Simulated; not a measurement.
# CrS2Li, B3LYP: a self-consistent calculation at fixed positions

Program: an electronic-structure code (development build), plane waves with its own PAW datasets. The cell is strained, with displaced atoms. It was generated, and needn't be a real material.

## Input

Lengths are in Å, energies in eV and positions fractional. Keys for the starting density, mixing and convergence are left out.

```yaml
crystal:
  lattice:
    - [1.764105, 3.043568, 0.025965]
    - [-1.79268, 3.060066, 0.056304]
    - [-0.052846, 0.082737, 6.183925]
  atoms:
    - { symbol: Cr, position: [0.99399, 0.008328, 0.001488], spin: 3.0 }
    - { symbol: S, position: [0.354085, 0.375183, 0.208342], spin: 0.0 }
    - { symbol: S, position: [0.648588, 0.690627, 0.742874], spin: 0.0 }
    - { symbol: Li, position: [0.996148, 0.002778, 0.492535], spin: 0.0 }
kpoints:
  mp_grid: { grid: [6, 6, 3], shift: [0, 0, 0] }
magnetization:
  spin_polarized: true
scf:
  occupations: { method: fermi_dirac }
hamiltonian:
  pseudopotentials: { kind: paw }
  xc: b3lyp
basis:
  ecutwfc: 420
```

## Result

- Free energy: -5406.7960 eV per cell, -1351.6990 eV per atom (its zero depends on the PAW datasets)
- Energy extrapolated to zero smearing: -5406.7960 eV per cell
- Valence electrons: 29
- k-points at the start of the run: 56
- Spin: collinear
- Total spin moment of the cell: about 3.0 μB

Electrons near each atom are the smooth valence density's integral over a sphere (radii in Å: Cr 1.40, S 1.32, Li 1.40). The spheres may overlap, only waves up to 11 Å⁻¹ are summed, and the values aren't ionic charges. The spin moments are the program's own, from other spheres that don't overlap.

| Atom | Electrons | Spin moment, μB |
|---|---|---|
| Cr 1 | 13.16 | 2.79 |
| S 2 | 5.50 | -0.06 |
| S 3 | 5.38 | -0.08 |
| Li 4 | 2.70 | 0.00 |

Long-wave Fourier components of the smooth valence density, as the integral over the cell of the density times exp(-iG·r), in electrons:

| h k l | d, Å | Re | Im |
|---|---|---|---|
| 0 0 1 | 6.182 | 11.0 | -0.01 |
| 0 0 2 | 3.091 | 6.07 | -1.71 |
| 0 1 0 | 3.085 | 8.31 | 0.10 |
| 1 0 0 | 3.061 | 7.93 | 0.41 |
| 1 1 0 | 3.051 | 9.45 | 0.30 |
| 0 1 1 | 2.792 | 2.90 | -0.36 |
| 1 1 1 | 2.765 | 11.2 | -0.56 |
| 1 0 -1 | 2.744 | 10.2 | -0.09 |
| 1 0 1 | 2.742 | 3.17 | -0.43 |
| 0 1 -1 | 2.729 | 10.2 | -1.49 |
| 1 1 -1 | 2.707 | 2.97 | 1.59 |
| 0 1 2 | 2.215 | 9.74 | -0.32 |
| 1 1 2 | 2.201 | 10.2 | 0.01 |
| 1 0 -2 | 2.176 | 10.4 | -0.20 |

This state isn't known to be the ground state. A hybrid can settle in a wrong state on a partly filled d or f shell, so these values are doubtful.
